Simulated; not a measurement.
# TaAsSb, HSE06: a self-consistent calculation at fixed positions

Program: an electronic-structure code (development build), plane waves with its own PAW datasets. The cell is a known structure type with other elements put in, then strained and with its atoms displaced. It was generated, and needn't be a real material.

## Input

Lengths are in Å, energies in eV and positions fractional. Keys for the starting density, mixing and convergence are left out.

```yaml
crystal:
  lattice:
    - [-0.006482, 3.189294, 3.199443]
    - [3.268238, -0.057272, 3.250233]
    - [3.267349, 3.239194, -0.056383]
  atoms:
    - { symbol: Ta, position: [0.571855, 0.492852, 0.497052] }
    - { symbol: As, position: [0.326828, 0.347249, 0.200812] }
    - { symbol: Sb, position: [0.912172, 0.103816, 0.999103] }
kpoints:
  mp_grid: { grid: [3, 3, 3], shift: [0, 0, 0] }
magnetization:
  spin_polarized: false
scf:
  occupations: { method: fermi_dirac, width: 0.1301 }
hamiltonian:
  pseudopotentials: { kind: paw }
  xc: hse06
basis:
  ecutwfc: 420
```

## Result

The hybrid ran on the mesh above. Its free energy and density were then corrected to a 5×5×5 mesh, by adding the change that a PBE run showed between the two meshes.

- Free energy: -21274.9137 eV per cell, -7091.6379 eV per atom (its zero depends on the PAW datasets)
- Valence electrons: 43
- k-points at the start of the run: 14
- Spin: not polarised

Electrons near each atom are the smooth valence density's integral over a sphere (radii in Å: Ta 1.40, As 1.40, Sb 1.40). The spheres may overlap, only waves up to 11 Å⁻¹ are summed, and the values aren't ionic charges.

| Atom | Electrons |
|---|---|
| Ta 1 | 11.04 |
| As 2 | 14.58 |
| Sb 3 | 13.43 |

Long-wave Fourier components of the smooth valence density, as its integral over the cell times exp(-iG·r), in electrons:

| h k l | d, Å | Re | Im |
|---|---|---|---|
| 0 1 0 | 3.801 | -6.45 | -16.3 |
| 0 0 1 | 3.800 | 5.79 | -11.0 |
| 1 0 0 | 3.722 | -3.64 | -1.09 |
| 1 1 1 | 3.712 | 10.9 | 10.1 |
| 0 1 1 | 3.271 | 4.55 | -2.03 |
| 1 1 0 | 3.252 | 11.1 | 5.67 |
| 1 0 1 | 3.242 | 3.94 | 3.80 |
| 0 1 -1 | 2.334 | 15.2 | -10.7 |
| 1 0 -1 | 2.308 | 15.6 | -4.31 |
| 1 -1 0 | 2.305 | 14.6 | 5.33 |
| 1 2 1 | 2.304 | 10.8 | -14.3 |
| 1 1 2 | 2.300 | 18.2 | -5.95 |
| 2 1 1 | 2.259 | 11.2 | -7.88 |
| 1 1 -1 | 1.980 | -4.34 | -0.35 |

This state isn't known to be the ground state.
